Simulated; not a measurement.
# Ba4Mg7Li8Si8, PBE: a self-consistent calculation at fixed positions

Program: an electronic-structure code (development build), plane waves with its own PAW datasets. The cell is a crystal's, with a point defect. It was generated, and needn't be a real material.

## Input

Lengths are in Å, energies in eV and positions fractional. Keys for the starting density, mixing and convergence are left out.

```yaml
crystal:
  lattice:
    - [4.644742, 8.148971, -0.029714]
    - [-4.546151, 8.092049, -0.046401]
    - [-2.27368, 1.297504, 8.828]
  atoms:
    - { symbol: Ba, position: [0.986479, 0.999496, 0.008716] }
    - { symbol: Ba, position: [0.001441, 0.489882, 0.990854] }
    - { symbol: Ba, position: [0.483738, 0.00511, 0.981758] }
    - { symbol: Ba, position: [0.480764, 0.533514, 0.982673] }
    - { symbol: Mg, position: [0.413251, 0.148844, 0.566187] }
    - { symbol: Mg, position: [0.427907, 0.639661, 0.594366] }
    - { symbol: Mg, position: [0.94393, 0.13738, 0.58912] }
    - { symbol: Mg, position: [0.916918, 0.645611, 0.590275] }
    - { symbol: Mg, position: [0.050612, 0.871696, 0.423137] }
    - { symbol: Mg, position: [0.559624, 0.37792, 0.408873] }
    - { symbol: Mg, position: [0.577244, 0.850224, 0.411225] }
    - { symbol: Li, position: [0.224267, 0.061498, 0.295394] }
    - { symbol: Li, position: [0.223047, 0.551997, 0.305302] }
    - { symbol: Li, position: [0.698569, 0.086327, 0.309933] }
    - { symbol: Li, position: [0.710106, 0.567093, 0.284983] }
    - { symbol: Li, position: [0.279717, 0.419808, 0.722647] }
    - { symbol: Li, position: [0.281079, 0.941454, 0.715697] }
    - { symbol: Li, position: [0.800867, 0.430107, 0.705838] }
    - { symbol: Li, position: [0.800317, 0.928388, 0.708105] }
    - { symbol: Si, position: [0.365025, 0.27108, 0.251517] }
    - { symbol: Si, position: [0.373597, 0.738065, 0.272131] }
    - { symbol: Si, position: [0.873769, 0.251237, 0.279703] }
    - { symbol: Si, position: [0.887031, 0.74499, 0.270194] }
    - { symbol: Si, position: [0.138316, 0.247731, 0.712084] }
    - { symbol: Si, position: [0.117251, 0.755544, 0.743128] }
    - { symbol: Si, position: [0.625377, 0.253886, 0.740272] }
    - { symbol: Si, position: [0.618129, 0.757624, 0.738728] }
kpoints:
  mp_grid: { grid: [3, 3, 2], shift: [0.0, 0.5, 0.5] }
magnetization:
  spin_polarized: false
scf:
  occupations: { method: gaussian, width: 0.1586 }
  lower_state_search: "off"
hamiltonian:
  pseudopotentials: { kind: paw }
  xc: pbe
basis:
  ecutwfc: 420
```

## Result

- Free energy: -43994.5667 eV per cell, -1629.4284 eV per atom (its zero depends on the PAW datasets)
- Energy extrapolated to zero smearing: -43994.5068 eV per cell
- Valence electrons: 166
- k-points at the start of the run: 9
- Spin: not polarised

Electrons near each atom are the smooth valence density's integral over a sphere (radii in Å: Ba 1.40, Mg 1.40, Li 1.40, Si 1.40). The spheres may overlap, only waves up to 11 Å⁻¹ are summed, and the values aren't ionic charges.

| Atom | Electrons |
|---|---|
| Ba 1 | 7.35 |
| Ba 2 | 7.35 |
| Ba 3 | 7.36 |
| Ba 4 | 7.37 |
| Mg 5 | 8.87 |
| Mg 6 | 8.88 |
| Mg 7 | 8.90 |
| Mg 8 | 8.88 |
| Mg 9 | 8.89 |
| Mg 10 | 8.92 |
| Mg 11 | 8.87 |
| Li 12 | 2.63 |
| Li 13 | 2.78 |
| Li 14 | 2.72 |
| Li 15 | 2.71 |
| Li 16 | 2.73 |
| Li 17 | 2.83 |
| Li 18 | 2.71 |
| Li 19 | 2.75 |
| Si 20 | 3.06 |
| Si 21 | 3.12 |
| Si 22 | 3.07 |
| Si 23 | 3.02 |
| Si 24 | 3.14 |
| Si 25 | 3.14 |
| Si 26 | 3.06 |
| Si 27 | 3.12 |

Long-wave Fourier components of the smooth valence density, as its integral over the cell times exp(-iG·r), in electrons:

| h k l | d, Å | Re | Im |
|---|---|---|---|
| 0 0 1 | 8.838 | -31.6 | 6.87 |
| 1 1 0 | 8.038 | 7.72 | 2.08 |
| 1 0 0 | 7.948 | -7.34 | 1.72 |
| 0 1 0 | 7.637 | 4.68 | 7.84 |
| 0 1 1 | 6.799 | -2.96 | -7.01 |
| 1 1 1 | 6.418 | -2.68 | -7.65 |
| 1 0 -1 | 6.412 | 2.72 | -8.83 |
| 1 1 -1 | 5.565 | -9.01 | 1.62 |
| 1 0 1 | 5.510 | 8.17 | 1.01 |
| 0 1 -1 | 5.112 | -6.73 | -2.00 |
| 2 1 0 | 4.689 | 7.85 | 2.54 |
| 1 2 0 | 4.498 | -1.92 | -5.20 |
| 1 2 1 | 4.476 | -1.25 | 8.46 |
| 1 -1 0 | 4.451 | 8.93 | -5.68 |

This state isn't known to be the ground state.
